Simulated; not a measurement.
# C8Sc6Ir2, PBE: a self-consistent calculation at fixed positions

Program: an electronic-structure code (development build), plane waves with its own PAW datasets. The cell is strained, with displaced atoms. It was generated, and needn't be a real material.

## Input

Lengths are in Å, energies in eV and positions fractional. Keys for the starting density, mixing and convergence are left out.

```yaml
crystal:
  lattice:
    - [5.809785, -0.102745, -0.128153]
    - [3.017195, -6.356752, -0.35175]
    - [1.661454, -0.280989, -5.496446]
  atoms:
    - { symbol: C, position: [0.292649, 0.255305, 0.9202] }
    - { symbol: C, position: [0.453004, 0.25891, 0.080257] }
    - { symbol: C, position: [0.713441, 0.737687, 0.084031] }
    - { symbol: C, position: [0.549015, 0.739341, 0.917719] }
    - { symbol: C, position: [0.047741, 0.739629, 0.418461] }
    - { symbol: C, position: [0.21775, 0.743084, 0.578043] }
    - { symbol: C, position: [0.953986, 0.256587, 0.581335] }
    - { symbol: C, position: [0.79519, 0.247744, 0.419821] }
    - { symbol: Sc, position: [0.190734, 0.625, 0.99275] }
    - { symbol: Sc, position: [0.808537, 0.383122, 0.999426] }
    - { symbol: Sc, position: [0.305452, 0.387789, 0.495938] }
    - { symbol: Sc, position: [0.6933, 0.618013, 0.498657] }
    - { symbol: Sc, position: [0.761338, 0.000162, 0.761602] }
    - { symbol: Sc, position: [0.233672, 0.002428, 0.240567] }
    - { symbol: Ir, position: [0.271813, 0.001625, 0.726794] }
    - { symbol: Ir, position: [0.732265, 0.001457, 0.269711] }
kpoints:
  mp_grid: { grid: [4, 3, 4], shift: [0.0, 0.0, 0.5] }
magnetization:
  spin_polarized: false
scf:
  occupations: { method: cold, width: 0.0133 }
  lower_state_search: "off"
hamiltonian:
  pseudopotentials: { kind: paw }
  xc: pbe
basis:
  ecutwfc: 420
```

## Result

- Free energy: -38699.3839 eV per cell, -2418.7115 eV per atom (its zero depends on the PAW datasets)
- Energy extrapolated to zero smearing: -38699.3839 eV per cell
- Valence electrons: 132
- k-points at the start of the run: 24
- Spin: not polarised

Electrons near each atom are the smooth valence density's integral over a sphere (radii in Å: C 1.06, Sc 1.40, Ir 1.40). The spheres may overlap, only waves up to 11 Å⁻¹ are summed, and the values aren't ionic charges.

| Atom | Electrons |
|---|---|
| C 1 | 3.93 |
| C 2 | 3.96 |
| C 3 | 3.90 |
| C 4 | 3.93 |
| C 5 | 3.92 |
| C 6 | 3.91 |
| C 7 | 3.96 |
| C 8 | 3.94 |
| Sc 9 | 9.72 |
| Sc 10 | 9.71 |
| Sc 11 | 9.74 |
| Sc 12 | 9.75 |
| Sc 13 | 9.81 |
| Sc 14 | 9.83 |
| Ir 15 | 16.10 |
| Ir 16 | 16.10 |

Long-wave Fourier components of the smooth valence density, as its integral over the cell times exp(-iG·r), in electrons:

| h k l | d, Å | Re | Im |
|---|---|---|---|
| 0 1 0 | 6.283 | 19.6 | 0.16 |
| 0 0 1 | 5.442 | -2.72 | 0.00 |
| 1 1 0 | 5.069 | -1.66 | -0.07 |
| 1 0 0 | 5.045 | -1.64 | 0.03 |
| 1 1 1 | 4.496 | 13.3 | -0.17 |
| 0 1 1 | 4.311 | -2.58 | -0.10 |
| 1 0 1 | 4.258 | 12.7 | 0.01 |
| 0 1 -1 | 3.940 | -1.81 | 0.12 |
| 1 2 0 | 3.348 | -1.61 | 0.25 |
| 1 -1 0 | 3.327 | -1.58 | 0.12 |
| 1 0 -1 | 3.316 | -11.8 | 0.90 |
| 1 2 1 | 3.254 | -8.62 | 0.24 |
| 1 1 -1 | 3.229 | -10.7 | 0.50 |
| 0 2 0 | 3.141 | 16.7 | -1.42 |

This state isn't known to be the ground state.
